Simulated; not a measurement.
# Ge4Li4Al4, r2SCAN: a self-consistent calculation at fixed positions

Program: an electronic-structure code (development build), plane waves with its own PAW datasets. The cell is disordered. It was generated, and needn't be a real material.

## Input

Lengths are in Å, energies in eV and positions fractional. Keys for the starting density, mixing and convergence are left out.

```yaml
crystal:
  lattice:
    - [5.195823, -0.526888, -0.069329]
    - [0.813379, 5.670726, -0.115768]
    - [0.187993, 2.745881, 7.809064]
  atoms:
    - { symbol: Ge, position: [0.889982, 0.833978, 0.538138] }
    - { symbol: Ge, position: [0.416789, 0.331326, 0.041127] }
    - { symbol: Ge, position: [0.725345, 0.673524, 0.855488] }
    - { symbol: Ge, position: [0.609836, 0.853204, 0.105989] }
    - { symbol: Li, position: [0.740405, 0.279827, 0.314922] }
    - { symbol: Li, position: [0.233794, 0.436693, 0.320252] }
    - { symbol: Li, position: [0.531112, 0.340265, 0.719199] }
    - { symbol: Li, position: [0.402526, 0.840782, 0.404703] }
    - { symbol: Al, position: [0.025608, 0.353895, 0.631314] }
    - { symbol: Al, position: [0.925115, 0.224248, 0.019883] }
    - { symbol: Al, position: [0.303741, 0.928882, 0.700304] }
    - { symbol: Al, position: [0.127786, 0.788139, 0.015104] }
kpoints:
  mp_grid: { grid: [4, 4, 3], shift: [0.5, 0.0, 0.5] }
magnetization:
  spin_polarized: false
scf:
  occupations: { method: fermi_dirac, width: 0.015 }
  lower_state_search: "off"
hamiltonian:
  pseudopotentials: { kind: paw }
  xc: r2scan
basis:
  ecutwfc: 500
```

## Result

- Free energy: -20191.4763 eV per cell, -1682.6230 eV per atom (its zero depends on the PAW datasets)
- Energy extrapolated to zero smearing: -20191.4752 eV per cell
- Valence electrons: 80
- k-points at the start of the run: 24
- Spin: not polarised

Electrons near each atom are the smooth valence density's integral over a sphere (radii in Å: Ge 1.40, Li 1.40, Al 1.40). The spheres may overlap, only waves up to 11 Å⁻¹ are summed, and the values aren't ionic charges.

| Atom | Electrons |
|---|---|
| Ge 1 | 12.80 |
| Ge 2 | 12.89 |
| Ge 3 | 12.99 |
| Ge 4 | 12.84 |
| Li 5 | 2.61 |
| Li 6 | 2.59 |
| Li 7 | 2.70 |
| Li 8 | 2.57 |
| Al 9 | 1.89 |
| Al 10 | 2.01 |
| Al 11 | 1.98 |
| Al 12 | 1.98 |

Long-wave Fourier components of the smooth valence density, as the integral over the cell of the density times exp(-iG·r), in electrons:

| h k l | d, Å | Re | Im |
|---|---|---|---|
| 0 0 1 | 7.860 | 15.7 | 1.73 |
| 0 1 0 | 5.436 | 0.55 | 16.5 |
| 0 1 1 | 5.319 | -15.5 | -10.4 |
| 1 0 0 | 5.215 | -12.7 | 18.1 |
| 1 0 -1 | 4.424 | -15.8 | -6.66 |
| 1 0 1 | 4.270 | -30.2 | 8.99 |
| 0 1 -1 | 3.931 | -1.05 | -0.52 |
| 0 0 2 | 3.930 | 16.5 | -8.58 |
| 1 1 0 | 3.864 | -18.0 | 11.7 |
| 0 1 2 | 3.801 | 3.47 | -7.77 |
| 1 1 1 | 3.770 | -6.79 | -5.56 |
| 1 -1 -1 | 3.679 | -5.09 | -6.55 |
| 1 -1 0 | 3.670 | 25.6 | -1.38 |
| 1 1 -1 | 3.228 | -13.9 | -3.75 |

This state isn't known to be the ground state.
